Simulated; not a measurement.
# Tm2O2Br2, r2SCANh: a self-consistent calculation at fixed positions

Program: an electronic-structure code (development build), plane waves with its own PAW datasets. The cell is a known structure type with other elements put in, at an estimated volume. It was generated, and needn't be a real material.

## Input

Lengths are in Å, energies in eV and positions fractional. Keys for the starting density, mixing and convergence are left out.

```yaml
crystal:
  lattice:
    - [3.92994, 0.0, 0.0]
    - [0.0, 3.92994, 0.0]
    - [0.0, 0.0, 7.215085]
  atoms:
    - { symbol: Tm, position: [0.25, 0.25, 0.15763] }
    - { symbol: Tm, position: [0.75, 0.75, 0.84237] }
    - { symbol: O, position: [0.75, 0.25, 0.0] }
    - { symbol: O, position: [0.25, 0.75, 0.0] }
    - { symbol: Br, position: [0.25, 0.25, 0.64087] }
    - { symbol: Br, position: [0.75, 0.75, 0.35913] }
kpoints:
  mp_grid: { grid: [3, 3, 2], shift: [0, 0, 0] }
magnetization:
  spin_polarized: false
scf:
  occupations: { method: fermi_dirac, width: 0.1014 }
hamiltonian:
  pseudopotentials: { kind: paw }
  xc: r2scanh
basis:
  ecutwfc: 500
```

## Result

The hybrid ran on the mesh above. Its free energy and density were then corrected to a 5×5×3 mesh, by adding the change that an r2SCAN run showed between the two meshes.

- Free energy: -32572.2470 eV per cell, -5428.7078 eV per atom (its zero depends on the PAW datasets)
- Valence electrons: 72
- k-points at the start of the run: 6
- Spin: not polarised

Electrons near each atom are the smooth valence density's integral over a sphere (radii in Å: Tm 1.40, O 0.95, Br 1.40). The spheres may overlap, only waves up to 11 Å⁻¹ are summed, and the values aren't ionic charges.

| Atom | Electrons |
|---|---|
| Tm 1 | 20.72 |
| Tm 2 | 20.72 |
| O 3 | 5.75 |
| O 4 | 5.75 |
| Br 5 | 6.19 |
| Br 6 | 6.19 |

Long-wave Fourier components of the smooth valence density, as its integral over the cell times exp(-iG·r), in electrons:

| h k l | d, Å | Re | Im |
|---|---|---|---|
| 0 0 1 | 7.215 | 27.0 | 0.00 |
| 0 0 2 | 3.607 | -5.00 | 0.00 |
| 0 1 1 | 3.451 | -22.4 | 0.00 |
| 0 1 -1 | 3.451 | 22.4 | 0.00 |
| 1 0 1 | 3.451 | -22.4 | 0.00 |
| 1 0 -1 | 3.451 | 22.4 | 0.00 |
| 1 1 0 | 2.779 | -26.0 | 0.00 |
| 1 -1 0 | 2.779 | 26.0 | 0.00 |
| 0 1 2 | 2.658 | -31.0 | 0.00 |
| 0 1 -2 | 2.658 | 31.0 | 0.00 |
| 1 0 2 | 2.658 | -31.0 | 0.00 |
| 1 0 -2 | 2.658 | 31.0 | 0.00 |
| 1 1 1 | 2.593 | -4.77 | 0.00 |
| 1 1 -1 | 2.593 | -4.77 | 0.00 |

This state isn't known to be the ground state.
